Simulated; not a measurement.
# Na2SbF6, r2SCAN: a self-consistent calculation at fixed positions

Program: an electronic-structure code (development build), plane waves with its own PAW datasets. The cell is a known structure type with other elements put in, at an estimated volume. It was generated, and needn't be a real material.

## Input

Lengths are in Å, energies in eV and positions fractional. Keys for the starting density, mixing and convergence are left out.

```yaml
crystal:
  lattice:
    - [0.0, 3.861084, 3.861084]
    - [3.861084, 0.0, 3.861084]
    - [3.861084, 3.861084, 0.0]
  atoms:
    - { symbol: Na, position: [0.25, 0.25, 0.25] }
    - { symbol: Na, position: [0.75, 0.75, 0.75] }
    - { symbol: Sb, position: [0.0, 0.0, 0.0] }
    - { symbol: F, position: [0.794, 0.206, 0.206] }
    - { symbol: F, position: [0.206, 0.794, 0.206] }
    - { symbol: F, position: [0.206, 0.794, 0.794] }
    - { symbol: F, position: [0.794, 0.206, 0.794] }
    - { symbol: F, position: [0.206, 0.206, 0.794] }
    - { symbol: F, position: [0.794, 0.794, 0.206] }
kpoints:
  mp_grid: { grid: [4, 4, 4], shift: [0.0, 0.0, 0.0] }
magnetization:
  spin_polarized: false
scf:
  occupations: { method: fermi_dirac }
  lower_state_search: "off"
hamiltonian:
  pseudopotentials: { kind: paw }
  xc: r2scan
basis:
  ecutwfc: 500
```

## Result

- Free energy: -14322.3429 eV per cell, -1591.3714 eV per atom (its zero depends on the PAW datasets)
- Energy extrapolated to zero smearing: -14322.3194 eV per cell
- Valence electrons: 75
- k-points at the start of the run: 8
- Spin: not polarised

Electrons near each atom are the smooth valence density's integral over a sphere (radii in Å: Na 1.40, Sb 1.40, F 0.96). The spheres may overlap, only waves up to 11 Å⁻¹ are summed, and the values aren't ionic charges.

| Atom | Electrons |
|---|---|
| Na 1 | 8.24 |
| Na 2 | 8.24 |
| Sb 3 | 21.27 |
| F 4 | 7.10 |
| F 5 | 7.10 |
| F 6 | 7.10 |
| F 7 | 7.10 |
| F 8 | 7.10 |
| F 9 | 7.10 |

Long-wave Fourier components of the smooth valence density, as its integral over the cell times exp(-iG·r), in electrons:

| h k l | d, Å | Re | Im |
|---|---|---|---|
| 0 1 0 | 4.458 | 21.4 | 0.00 |
| 1 0 0 | 4.458 | 21.4 | 0.00 |
| 0 0 1 | 4.458 | 21.4 | 0.00 |
| 1 1 1 | 4.458 | 21.4 | 0.00 |
| 0 1 1 | 3.861 | 9.85 | 0.00 |
| 1 0 1 | 3.861 | 9.85 | 0.00 |
| 1 1 0 | 3.861 | 9.85 | 0.00 |
| 1 -1 0 | 2.730 | 13.6 | 0.00 |
| 0 1 -1 | 2.730 | 13.6 | 0.00 |
| 1 0 -1 | 2.730 | 13.6 | 0.00 |
| 1 1 2 | 2.730 | 13.6 | 0.00 |
| 1 2 1 | 2.730 | 13.6 | 0.00 |
| 2 1 1 | 2.730 | 13.6 | 0.00 |
| 0 2 1 | 2.328 | 5.34 | 0.00 |

This state isn't known to be the ground state.
